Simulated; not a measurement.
# RbHgN3O6, PBE: a self-consistent calculation at fixed positions

Program: an electronic-structure code (development build), plane waves with its own PAW datasets. The cell is a slab in vacuum. It was generated, and needn't be a real material.

## Input

Lengths are in Å, energies in eV and positions fractional. Keys for the starting density, mixing and convergence are left out.

```yaml
crystal:
  lattice:
    - [5.620484, 0.0, 0.0]
    - [0.032429, 5.534959, 0.0]
    - [0.0, 0.0, 21.30733864]
  atoms:
    - { symbol: Rb, position: [0.987471, 0.009226, 0.40034606] }
    - { symbol: Hg, position: [0.476755, 0.522265, 0.53607296] }
    - { symbol: "N", position: [0.489185, 0.518567, 0.39503902] }
    - { symbol: "N", position: [0.982714, 0.521203, 0.53573612] }
    - { symbol: "N", position: [0.47383, 0.006874, 0.53342909] }
    - { symbol: O, position: [0.228425, 0.50342, 0.39927062] }
    - { symbol: O, position: [0.744277, 0.501319, 0.39808991] }
    - { symbol: O, position: [0.965997, 0.259083, 0.5337905] }
    - { symbol: O, position: [0.983, 0.7565, 0.53351155] }
    - { symbol: O, position: [0.485751, 0.990592, 0.46257703] }
    - { symbol: O, position: [0.472854, 0.020517, 0.60496098] }
kpoints:
  mp_grid: { grid: [3, 3, 1], shift: [0.5, 0.5, 0.0] }
magnetization:
  spin_polarized: false
scf:
  occupations: { method: fermi_dirac }
hamiltonian:
  pseudopotentials: { kind: paw }
  xc: pbe
basis:
  ecutwfc: 420
efield:
  axis: 3
  dipole_correction: true
  amplitude: 0.174
```

## Result

- Free energy: -21613.1619 eV per cell, -1964.8329 eV per atom (its zero depends on the PAW datasets)
- Energy extrapolated to zero smearing: -21612.8676 eV per cell
- Valence electrons: 80
- k-points at the start of the run: 5
- Spin: not polarised

Electrons near each atom are the smooth valence density's integral over a sphere (radii in Å: Rb 1.40, Hg 1.40, N 1.02, O 0.95). The spheres may overlap, only waves up to 11 Å⁻¹ are summed, and the values aren't ionic charges.

| Atom | Electrons |
|---|---|
| Rb 1 | 7.43 |
| Hg 2 | 18.44 |
| N 3 | 4.85 |
| N 4 | 5.17 |
| N 5 | 4.63 |
| O 6 | 5.47 |
| O 7 | 5.51 |
| O 8 | 5.43 |
| O 9 | 5.67 |
| O 10 | 5.43 |
| O 11 | 5.34 |

Long-wave Fourier components of the smooth valence density, as the integral over the cell of the density times exp(-iG·r), in electrons:

| h k l | d, Å | Re | Im |
|---|---|---|---|
| 0 0 1 | 21.307 | -71.8 | -3.90 |
| 0 0 2 | 10.654 | 50.5 | 3.52 |
| 0 0 3 | 7.102 | -24.6 | 2.94 |
| 1 0 0 | 5.620 | -14.2 | -2.18 |
| 0 1 0 | 5.535 | -14.6 | 2.63 |
| 1 0 1 | 5.434 | 14.0 | -3.11 |
| 1 0 -1 | 5.434 | 12.2 | 7.10 |
| 0 1 1 | 5.357 | 13.6 | 0.88 |
| 0 1 -1 | 5.357 | 13.4 | -6.08 |
| 0 0 4 | 5.327 | 3.31 | -13.9 |
| 1 0 2 | 4.971 | -11.6 | 6.51 |
| 1 0 -2 | 4.971 | -8.81 | -9.51 |
| 0 1 2 | 4.912 | -10.6 | -1.16 |
| 0 1 -2 | 4.912 | -10.6 | 6.16 |

This state isn't known to be the ground state.
